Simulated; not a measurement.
# Sb2Rh2, PBE: a self-consistent calculation at fixed positions

Program: an electronic-structure code (development build), plane waves with its own PAW datasets. The cell is a known structure type with other elements put in, at an estimated volume. It was generated, and needn't be a real material.

## Input

Lengths are in Å, energies in eV and positions fractional. Keys for the starting density, mixing and convergence are left out.

```yaml
crystal:
  lattice:
    - [4.132339, 0.0, 0.0]
    - [-2.066169, 3.578712, 0.0]
    - [0.0, 0.0, 5.306078]
  atoms:
    - { symbol: Sb, position: [0.0, 0.0, 0.0] }
    - { symbol: Sb, position: [0.0, 0.0, 0.5] }
    - { symbol: Rh, position: [0.3333, 0.6667, 0.25] }
    - { symbol: Rh, position: [0.6666, 0.3333, 0.75] }
kpoints:
  mp_grid: { grid: [5, 5, 4], shift: [0.0, 0.0, 0.0] }
magnetization:
  spin_polarized: false
scf:
  occupations: { method: fermi_dirac, width: 0.0343 }
  lower_state_search: "off"
hamiltonian:
  pseudopotentials: { kind: paw }
  xc: pbe
basis:
  ecutwfc: 420
```

## Result

- Free energy: -25773.7214 eV per cell, -6443.4304 eV per atom (its zero depends on the PAW datasets)
- Energy extrapolated to zero smearing: -25773.7114 eV per cell
- Valence electrons: 64
- k-points at the start of the run: 27
- Spin: not polarised

Electrons near each atom are the smooth valence density's integral over a sphere (radii in Å: Sb 1.40, Rh 1.40). The spheres may overlap, only waves up to 11 Å⁻¹ are summed, and the values aren't ionic charges.

| Atom | Electrons |
|---|---|
| Sb 1 | 13.40 |
| Sb 2 | 13.40 |
| Rh 3 | 16.30 |
| Rh 4 | 16.30 |

Long-wave Fourier components of the smooth valence density, as the integral over the cell of the density times exp(-iG·r), in electrons:

| h k l | d, Å | Re | Im |
|---|---|---|---|
| 0 1 0 | 3.579 | 7.91 | 0.00 |
| 1 0 0 | 3.579 | 7.91 | 0.00 |
| 1 -1 0 | 3.579 | 7.91 | 0.00 |
| 0 1 1 | 2.967 | 18.4 | 0.00 |
| 0 1 -1 | 2.967 | -18.4 | 0.00 |
| 1 0 1 | 2.967 | -18.4 | -0.01 |
| 1 0 -1 | 2.967 | 18.4 | 0.01 |
| 1 -1 1 | 2.967 | 18.4 | 0.01 |
| 1 -1 -1 | 2.967 | -18.4 | -0.01 |
| 0 0 2 | 2.653 | -3.33 | 0.00 |
| 0 1 2 | 2.131 | 19.9 | 0.00 |
| 0 1 -2 | 2.131 | 19.9 | 0.00 |
| 1 0 2 | 2.131 | 19.9 | 0.00 |
| 1 0 -2 | 2.131 | 19.9 | 0.00 |

This state isn't known to be the ground state.
